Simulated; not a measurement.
# Ag2Se4Ga2, PBE: a self-consistent calculation at fixed positions

Program: an electronic-structure code (development build), plane waves with its own PAW datasets. The cell is a known structure type with other elements put in, then strained and with its atoms displaced. It was generated, and needn't be a real material.

## Input

Lengths are in Å, energies in eV and positions fractional. Keys for the starting density, mixing and convergence are left out.

```yaml
crystal:
  lattice:
    - [-0.013014, 6.098701, -0.058225]
    - [6.103013, -0.013014, 0.003096]
    - [3.042205, 3.095389, -5.390877]
  atoms:
    - { symbol: Ag, position: [0.98944, 0.001201, 0.021342] }
    - { symbol: Ag, position: [0.692799, 0.213407, 0.52427] }
    - { symbol: Se, position: [0.403695, 0.417444, 0.739179] }
    - { symbol: Se, position: [0.621014, 0.156491, 0.247814] }
    - { symbol: Se, position: [0.893958, 0.84897, 0.753712] }
    - { symbol: Se, position: [0.17546, 0.658746, 0.222105] }
    - { symbol: Ga, position: [0.528348, 0.5043, 0.999501] }
    - { symbol: Ga, position: [0.306429, 0.781251, 0.445862] }
kpoints:
  mp_grid: { grid: [4, 4, 4], shift: [0.0, 0.0, 0.5] }
magnetization:
  spin_polarized: false
scf:
  occupations: { method: fermi_dirac }
  lower_state_search: "off"
hamiltonian:
  pseudopotentials: { kind: paw }
  xc: pbe
basis:
  ecutwfc: 420
```

## Result

- Free energy: -44626.2367 eV per cell, -5578.2796 eV per atom (its zero depends on the PAW datasets)
- Energy extrapolated to zero smearing: -44626.2363 eV per cell
- Valence electrons: 128
- k-points at the start of the run: 32
- Spin: not polarised

Electrons near each atom are the smooth valence density's integral over a sphere (radii in Å: Ag 1.40, Se 1.40, Ga 1.40). The spheres may overlap, only waves up to 11 Å⁻¹ are summed, and the values aren't ionic charges.

| Atom | Electrons |
|---|---|
| Ag 1 | 18.09 |
| Ag 2 | 18.17 |
| Se 3 | 15.08 |
| Se 4 | 15.34 |
| Se 5 | 15.04 |
| Se 6 | 15.07 |
| Ga 7 | 12.16 |
| Ga 8 | 12.03 |

Long-wave Fourier components of the smooth valence density, as the integral over the cell of the density times exp(-iG·r), in electrons:

| h k l | d, Å | Re | Im |
|---|---|---|---|
| 0 0 1 | 5.363 | 2.70 | -3.14 |
| 1 0 1 | 5.346 | 7.55 | -1.97 |
| 0 1 0 | 5.306 | 7.34 | -0.27 |
| 0 1 1 | 5.302 | 0.74 | 1.65 |
| 1 0 0 | 5.257 | -8.54 | 5.80 |
| 1 -1 0 | 4.323 | -0.04 | -4.80 |
| 1 1 1 | 4.304 | 1.37 | -9.62 |
| 1 -1 1 | 3.389 | 44.4 | 45.0 |
| 1 1 2 | 3.378 | 37.9 | -45.6 |
| 1 -1 -1 | 3.342 | 40.5 | -44.8 |
| 1 1 0 | 3.336 | 54.5 | 44.9 |
| 1 0 2 | 3.110 | 5.24 | 4.49 |
| 0 1 -1 | 3.086 | -2.31 | 11.5 |
| 0 1 2 | 3.083 | 2.45 | -7.73 |

This state isn't known to be the ground state.
